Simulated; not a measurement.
# Pb2F2Br2, r2SCAN0: a self-consistent calculation at fixed positions

Program: an electronic-structure code (development build), plane waves with its own PAW datasets. The cell is strained, with displaced atoms. It was generated, and needn't be a real material.

## Input

Lengths are in Å, energies in eV and positions fractional. Keys for the starting density, mixing and convergence are left out.

```yaml
crystal:
  lattice:
    - [4.216149, -0.006266, -0.099646]
    - [-0.006266, 4.245483, -0.02053]
    - [-0.180935, -0.037279, 7.426857]
  atoms:
    - { symbol: Pb, position: [0.008869, 0.544154, 0.183594] }
    - { symbol: Pb, position: [0.533902, 0.988125, 0.804068] }
    - { symbol: F, position: [0.992547, 0.997092, 0.005921] }
    - { symbol: F, position: [0.513841, 0.482324, 0.025553] }
    - { symbol: Br, position: [0.043471, 0.532475, 0.641608] }
    - { symbol: Br, position: [0.522484, 0.049729, 0.348238] }
kpoints:
  mp_grid: { grid: [2, 2, 1], shift: [0, 0, 0] }
magnetization:
  spin_polarized: false
scf:
  occupations: { method: methfessel_paxton, width: 0.0471 }
hamiltonian:
  pseudopotentials: { kind: paw }
  xc: r2scan0
basis:
  ecutwfc: 500
```

## Result

The hybrid ran on the mesh above. Its free energy and density were then corrected to a 4×4×3 mesh, by adding the change that an r2SCAN run showed between the two meshes.

- Free energy: -31044.7389 eV per cell, -5174.1232 eV per atom (its zero depends on the PAW datasets)
- Valence electrons: 56
- k-points at the start of the run: 4
- Spin: not polarised

Electrons near each atom are the smooth valence density's integral over a sphere (radii in Å: Pb 1.40, F 0.96, Br 1.40). The spheres may overlap, only waves up to 11 Å⁻¹ are summed, and the values aren't ionic charges.

| Atom | Electrons |
|---|---|
| Pb 1 | 11.75 |
| Pb 2 | 11.69 |
| F 3 | 6.75 |
| F 4 | 6.74 |
| Br 5 | 6.11 |
| Br 6 | 6.12 |

Long-wave Fourier components of the smooth valence density, as its integral over the cell times exp(-iG·r), in electrons:

| h k l | d, Å | Re | Im |
|---|---|---|---|
| 0 0 1 | 7.420 | 15.0 | -1.30 |
| 0 1 0 | 4.245 | 0.26 | 2.30 |
| 1 0 0 | 4.213 | 0.08 | 1.72 |
| 1 0 -1 | 3.741 | 1.50 | 11.0 |
| 0 0 2 | 3.710 | -3.34 | -3.47 |
| 0 1 -1 | 3.701 | -0.03 | -9.95 |
| 0 1 1 | 3.669 | -0.31 | 11.6 |
| 1 0 1 | 3.590 | -0.16 | -7.69 |
| 1 -1 0 | 2.995 | -9.12 | -0.74 |
| 1 1 0 | 2.985 | -8.40 | 6.51 |
| 1 0 -2 | 2.853 | 3.28 | 13.0 |
| 1 1 -1 | 2.810 | 7.16 | 1.78 |
| 0 1 -2 | 2.808 | -2.99 | -17.2 |
| 1 -1 -1 | 2.804 | 12.4 | 0.33 |

This state isn't known to be the ground state.
